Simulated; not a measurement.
# Co3B2Yb, r2SCAN: a self-consistent calculation at fixed positions

Program: an electronic-structure code (development build), plane waves with its own PAW datasets. The cell is a crystal's, with a point defect. It was generated, and needn't be a real material.

## Input

Lengths are in Å, energies in eV and positions fractional. Keys for the starting density, mixing and convergence are left out.

```yaml
crystal:
  lattice:
    - [5.004808, -0.003051, -0.001551]
    - [-2.505047, 4.354812, -0.006912]
    - [-0.00094, -0.005378, 3.048393]
  atoms:
    - { symbol: Co, position: [0.502778, 0.008637, 0.479234] }
    - { symbol: Co, position: [0.501296, 0.509667, 0.539912] }
    - { symbol: B, position: [0.971308, 0.499804, 0.497598] }
    - { symbol: Yb, position: [0.994349, 0.996703, 0.004473] }
    - { symbol: B, position: [0.325804, 0.675032, 0.007559] }
    - { symbol: Co, position: [0.655952, 0.311658, 0.997718] }
kpoints:
  mp_grid: { grid: [4, 4, 6], shift: [0.0, 0.5, 0.5] }
magnetization:
  spin_polarized: false
scf:
  occupations: { method: fermi_dirac }
  lower_state_search: standard
hamiltonian:
  pseudopotentials: { kind: paw }
  xc: r2scan
basis:
  ecutwfc: 500
```

## Result

- Free energy: -29511.2172 eV per cell, -4918.5362 eV per atom (its zero depends on the PAW datasets)
- Energy extrapolated to zero smearing: -29511.0792 eV per cell
- Valence electrons: 81
- k-points at the start of the run: 48
- Spin: not polarised

Electrons near each atom are the smooth valence density's integral over a sphere (radii in Å: Co 1.39, B 1.15, Yb 1.40). The spheres may overlap, only waves up to 11 Å⁻¹ are summed, and the values aren't ionic charges.

| Atom | Electrons |
|---|---|
| Co 1 | 17.89 |
| Co 2 | 17.44 |
| B 3 | 2.72 |
| Yb 4 | 22.17 |
| B 5 | 2.81 |
| Co 6 | 18.25 |

Long-wave Fourier components of the smooth valence density, as its integral over the cell times exp(-iG·r), in electrons:

| h k l | d, Å | Re | Im |
|---|---|---|---|
| 0 1 0 | 4.353 | 11.1 | -11.2 |
| 1 -1 0 | 4.341 | 8.21 | -10.3 |
| 1 0 0 | 4.337 | -16.7 | 11.7 |
| 0 0 1 | 3.048 | 4.43 | 1.13 |
| 1 -2 0 | 2.512 | 4.83 | -4.44 |
| 1 1 0 | 2.509 | 25.6 | 2.88 |
| 2 -1 0 | 2.502 | 25.8 | 0.12 |
| 0 1 -1 | 2.501 | 10.5 | -4.69 |
| 1 0 -1 | 2.497 | 29.2 | 10.5 |
| 1 -1 1 | 2.496 | 8.78 | -4.57 |
| 1 -1 -1 | 2.493 | 8.83 | -12.3 |
| 0 1 1 | 2.493 | 10.4 | -14.2 |
| 1 0 1 | 2.491 | 28.9 | 6.81 |
| 0 2 0 | 2.177 | 26.1 | 4.94 |

This state isn't known to be the ground state.
